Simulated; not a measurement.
# Se6Si3, a composed functional: a self-consistent calculation at fixed positions

Program: an electronic-structure code (development build), plane waves with its own PAW datasets. The cell is a known structure type with other elements put in, at an estimated volume. It was generated, and needn't be a real material.

## Input

Lengths are in Å, energies in eV and positions fractional. Keys for the starting density, mixing and convergence are left out.

```yaml
crystal:
  lattice:
    - [0.0, 3.736381, 0.0]
    - [9.325547, -1.868191, 0.0]
    - [0.070804, 0.0, -4.959333]
  atoms:
    - { symbol: Se, position: [0.4556, 0.9112, 0.2246] }
    - { symbol: Se, position: [0.5444, 0.0888, 0.7754] }
    - { symbol: Se, position: [0.8804, 0.7608, 0.7198] }
    - { symbol: Se, position: [0.1196, 0.2392, 0.2802] }
    - { symbol: Si, position: [0.0, 0.0, 0.5] }
    - { symbol: Si, position: [0.3398, 0.6796, 0.9973] }
    - { symbol: Si, position: [0.6602, 0.3204, 0.0027] }
    - { symbol: Se, position: [0.7809, 0.5618, 0.2455] }
    - { symbol: Se, position: [0.2191, 0.4382, 0.7545] }
kpoints:
  mp_grid: { grid: [5, 2, 4], shift: [0.5, 0.5, 0.5] }
magnetization:
  spin_polarized: false
scf:
  occupations: { method: cold, width: 0.1535 }
  lower_state_search: "off"
hamiltonian:
  pseudopotentials: { kind: paw }
  xc: { exchange: r2scan, correlation: pbe }
basis:
  ecutwfc: 500
```

## Result

- Free energy: -34783.2643 eV per cell, -3864.8071 eV per atom (its zero depends on the PAW datasets)
- Energy extrapolated to zero smearing: -34783.2613 eV per cell
- Valence electrons: 108
- k-points at the start of the run: 20
- Spin: not polarised

Electrons near each atom are the smooth valence density's integral over a sphere (radii in Å: Se 1.40, Si 1.40). The spheres may overlap, only waves up to 11 Å⁻¹ are summed, and the values aren't ionic charges.

| Atom | Electrons |
|---|---|
| Se 1 | 15.22 |
| Se 2 | 15.22 |
| Se 3 | 15.20 |
| Se 4 | 15.20 |
| Si 5 | 3.44 |
| Si 6 | 3.44 |
| Si 7 | 3.44 |
| Se 8 | 15.15 |
| Se 9 | 15.15 |

Long-wave Fourier components of the smooth valence density, as its integral over the cell times exp(-iG·r), in electrons:

| h k l | d, Å | Re | Im |
|---|---|---|---|
| 0 1 0 | 9.325 | 0.16 | 0.00 |
| 0 0 1 | 4.959 | 2.30 | 0.00 |
| 0 2 0 | 4.662 | 3.79 | 0.00 |
| 0 1 1 | 4.405 | -3.41 | 0.00 |
| 0 1 -1 | 4.353 | 0.84 | 0.00 |
| 1 -1 0 | 3.664 | -1.00 | 0.00 |
| 1 0 0 | 3.664 | -1.01 | 0.00 |
| 0 2 1 | 3.421 | 4.74 | 0.00 |
| 0 2 -1 | 3.373 | 2.31 | 0.00 |
| 1 -2 0 | 3.202 | -38.5 | 0.00 |
| 1 1 0 | 3.202 | -38.5 | 0.00 |
| 0 3 0 | 3.108 | -12.4 | 0.00 |
| 1 0 1 | 2.951 | -7.18 | 0.00 |
| 1 -1 -1 | 2.951 | -7.18 | 0.00 |

This state isn't known to be the ground state.
